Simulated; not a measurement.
# Ru3CeNa2, PBEsol: a self-consistent calculation at fixed positions

Program: an electronic-structure code (development build), plane waves with its own PAW datasets. The cell is a known structure type with other elements put in, at an estimated volume. It was generated, and needn't be a real material.

## Input

Lengths are in Å, energies in eV and positions fractional. Keys for the starting density, mixing and convergence are left out.

```yaml
crystal:
  lattice:
    - [3.088412, 5.349282, 0.0]
    - [-3.088412, 5.349282, 0.0]
    - [0.0, 0.0, 3.406811]
  atoms:
    - { symbol: Ru, position: [0.5, 0.5, 0.5] }
    - { symbol: Ru, position: [0.5, 0.0, 0.5] }
    - { symbol: Ru, position: [0.0, 0.5, 0.5] }
    - { symbol: Ce, position: [0.0, 0.0, 0.0] }
    - { symbol: Na, position: [0.3333, 0.3334, 0.0] }
    - { symbol: Na, position: [0.6666, 0.6667, 0.0] }
kpoints:
  mp_grid: { grid: [4, 4, 5], shift: [0.0, 0.0, 0.5] }
magnetization:
  spin_polarized: false
scf:
  occupations: { method: fermi_dirac }
  lower_state_search: "off"
hamiltonian:
  pseudopotentials: { kind: paw }
  xc: pbesol
basis:
  ecutwfc: 420
```

## Result

- Free energy: -26876.2427 eV per cell, -4479.3738 eV per atom (its zero depends on the PAW datasets)
- Energy extrapolated to zero smearing: -26876.0015 eV per cell
- Valence electrons: 78
- k-points at the start of the run: 21
- Spin: not polarised

Electrons near each atom are the smooth valence density's integral over a sphere (radii in Å: Ru 1.40, Ce 1.40, Na 1.40). The spheres may overlap, only waves up to 11 Å⁻¹ are summed, and the values aren't ionic charges.

| Atom | Electrons |
|---|---|
| Ru 1 | 14.91 |
| Ru 2 | 14.91 |
| Ru 3 | 14.91 |
| Ce 4 | 9.21 |
| Na 5 | 9.29 |
| Na 6 | 9.29 |

Long-wave Fourier components of the smooth valence density, as its integral over the cell times exp(-iG·r), in electrons:

| h k l | d, Å | Re | Im |
|---|---|---|---|
| 0 1 0 | 5.349 | -13.0 | 0.00 |
| 1 0 0 | 5.349 | -13.0 | 0.00 |
| 1 1 0 | 5.349 | -13.0 | 0.00 |
| 0 0 1 | 3.407 | -12.6 | 0.00 |
| 1 -1 0 | 3.088 | 8.23 | 0.01 |
| 1 2 0 | 3.088 | 8.23 | 0.00 |
| 2 1 0 | 3.088 | 8.23 | 0.00 |
| 0 1 1 | 2.873 | 6.92 | 0.00 |
| 0 1 -1 | 2.873 | 6.92 | 0.00 |
| 1 0 1 | 2.873 | 6.92 | 0.00 |
| 1 0 -1 | 2.873 | 6.92 | 0.00 |
| 1 1 1 | 2.873 | 6.92 | 0.00 |
| 1 1 -1 | 2.873 | 6.92 | 0.00 |
| 0 2 0 | 2.675 | 23.1 | 0.00 |

This state isn't known to be the ground state.
